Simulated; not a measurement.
# Cr2O2BrCl, HSE06: a self-consistent calculation at fixed positions

Program: an electronic-structure code (development build), plane waves with its own PAW datasets. The cell is a crystal's, with a point defect. It was generated, and needn't be a real material.

## Input

Lengths are in Å, energies in eV and positions fractional. Keys for the starting density, mixing and convergence are left out.

```yaml
crystal:
  lattice:
    - [3.862455, -0.004924, -0.021202]
    - [-0.00412, 3.228609, 0.011459]
    - [-0.045884, 0.02964, 8.362274]
  atoms:
    - { symbol: Cr, position: [0.240878, 0.228872, 0.094886], spin: 3.0 }
    - { symbol: Cr, position: [0.750538, 0.770577, 0.895565], spin: -3.0 }
    - { symbol: O, position: [0.264429, 0.754792, 0.961671] }
    - { symbol: O, position: [0.74004, 0.266115, 0.033724] }
    - { symbol: Br, position: [0.27057, 0.757341, 0.316168] }
    - { symbol: Cl, position: [0.755026, 0.217993, 0.671588] }
kpoints:
  mp_grid: { grid: [5, 6, 2], shift: [0, 0, 0] }
magnetization:
  spin_polarized: true
scf:
  occupations: { method: fermi_dirac }
hamiltonian:
  pseudopotentials: { kind: paw }
  xc: hse06
basis:
  ecutwfc: 420
```

## Result

- Free energy: -11758.3283 eV per cell, -1959.7214 eV per atom (its zero depends on the PAW datasets)
- Energy extrapolated to zero smearing: -11758.3283 eV per cell
- Valence electrons: 54
- k-points at the start of the run: 32
- Spin: collinear
- Total spin moment of the cell: about 0.0 μB

Electrons near each atom are the smooth valence density's integral over a sphere (radii in Å: Cr 1.40, O 0.95, Br 1.40, Cl 1.28). The spheres may overlap, only waves up to 11 Å⁻¹ are summed, and the values aren't ionic charges. The spin moments are the program's own, from other spheres that don't overlap.

| Atom | Electrons | Spin moment, μB |
|---|---|---|
| Cr 1 | 13.87 | 2.39 |
| Cr 2 | 13.64 | -2.46 |
| O 3 | 5.83 | 0.01 |
| O 4 | 5.81 | 0.01 |
| Br 5 | 6.19 | -0.02 |
| Cl 6 | 6.23 | 0.01 |

Long-wave Fourier components of the smooth valence density, as its integral over the cell times exp(-iG·r), in electrons:

| h k l | d, Å | Re | Im |
|---|---|---|---|
| 0 0 1 | 8.362 | 26.8 | 0.72 |
| 0 0 2 | 4.181 | 10.4 | -0.22 |
| 1 0 0 | 3.862 | -0.51 | 0.55 |
| 1 0 -1 | 3.521 | 16.6 | -1.08 |
| 1 0 1 | 3.492 | -16.7 | -0.68 |
| 0 1 0 | 3.228 | 3.16 | -0.53 |
| 0 1 1 | 3.019 | -5.75 | 0.82 |
| 0 1 -1 | 3.005 | 8.31 | -0.56 |
| 1 0 -2 | 2.853 | 8.48 | -0.13 |
| 1 0 2 | 2.822 | -8.91 | -1.78 |
| 0 0 3 | 2.787 | 6.87 | 0.33 |
| 0 1 2 | 2.564 | -22.7 | -1.02 |
| 0 1 -2 | 2.547 | 22.6 | -0.75 |
| 1 -1 0 | 2.480 | 4.08 | 0.73 |

This state isn't known to be the ground state. A hybrid can settle in a wrong state on a partly filled d or f shell, so these values are doubtful.
